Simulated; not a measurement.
# ErGe2Co2, a composed functional: a self-consistent calculation at fixed positions

Program: an electronic-structure code (development build), plane waves with its own PAW datasets. The cell is a known structure type with other elements put in, at an estimated volume. It was generated, and needn't be a real material.

## Input

Lengths are in Å, energies in eV and positions fractional. Keys for the starting density, mixing and convergence are left out.

```yaml
crystal:
  lattice:
    - [0.0, 3.96522886, 0.0]
    - [3.96522886, 0.0, 0.0]
    - [1.98261493, 1.98261493, -5.03501349]
  atoms:
    - { symbol: Er, position: [0.0, 0.0, 0.0] }
    - { symbol: Ge, position: [0.3725, 0.3725, 0.255] }
    - { symbol: Ge, position: [0.6275, 0.6275, 0.745] }
    - { symbol: Co, position: [0.75, 0.25, 0.5] }
    - { symbol: Co, position: [0.25, 0.75, 0.5] }
kpoints:
  mp_grid: { grid: [5, 5, 4], shift: [0.0, 0.0, 0.0] }
magnetization:
  spin_polarized: false
scf:
  occupations: { method: methfessel_paxton, width: 0.0152 }
  lower_state_search: "off"
hamiltonian:
  pseudopotentials: { kind: paw }
  xc: { exchange: { slater: 0.86, b88: 0.14 }, correlation: pbe }
basis:
  ecutwfc: 420
```

## Result

- Free energy: -30323.8341 eV per cell, -6064.7668 eV per atom (its zero depends on the PAW datasets)
- Energy extrapolated to zero smearing: -30323.8342 eV per cell
- Valence electrons: 84
- k-points at the start of the run: 33
- Spin: not polarised

Electrons near each atom are the smooth valence density's integral over a sphere (radii in Å: Er 1.40, Ge 1.40, Co 1.39). The spheres may overlap, only waves up to 11 Å⁻¹ are summed, and the values aren't ionic charges.

| Atom | Electrons |
|---|---|
| Er 1 | 20.07 |
| Ge 2 | 13.36 |
| Ge 3 | 13.36 |
| Co 4 | 16.86 |
| Co 5 | 16.86 |

Long-wave Fourier components of the smooth valence density, as its integral over the cell times exp(-iG·r), in electrons:

| h k l | d, Å | Re | Im |
|---|---|---|---|
| 0 0 1 | 5.035 | -12.6 | 0.00 |
| 0 1 1 | 3.689 | 1.42 | 0.00 |
| 1 0 1 | 3.689 | 1.42 | 0.00 |
| 0 1 0 | 3.689 | 1.42 | 0.00 |
| 1 0 0 | 3.689 | 1.42 | 0.00 |
| 1 1 1 | 2.804 | 8.12 | 0.00 |
| 1 -1 0 | 2.804 | 8.12 | 0.00 |
| 0 1 2 | 2.562 | 25.9 | 0.00 |
| 0 1 -1 | 2.562 | 25.9 | 0.00 |
| 1 0 2 | 2.562 | 25.9 | 0.00 |
| 1 0 -1 | 2.562 | 25.9 | 0.00 |
| 0 0 2 | 2.518 | 18.0 | 0.00 |
| 1 1 0 | 2.450 | 34.2 | 0.00 |
| 1 1 2 | 2.450 | 34.2 | 0.00 |

This state isn't known to be the ground state.
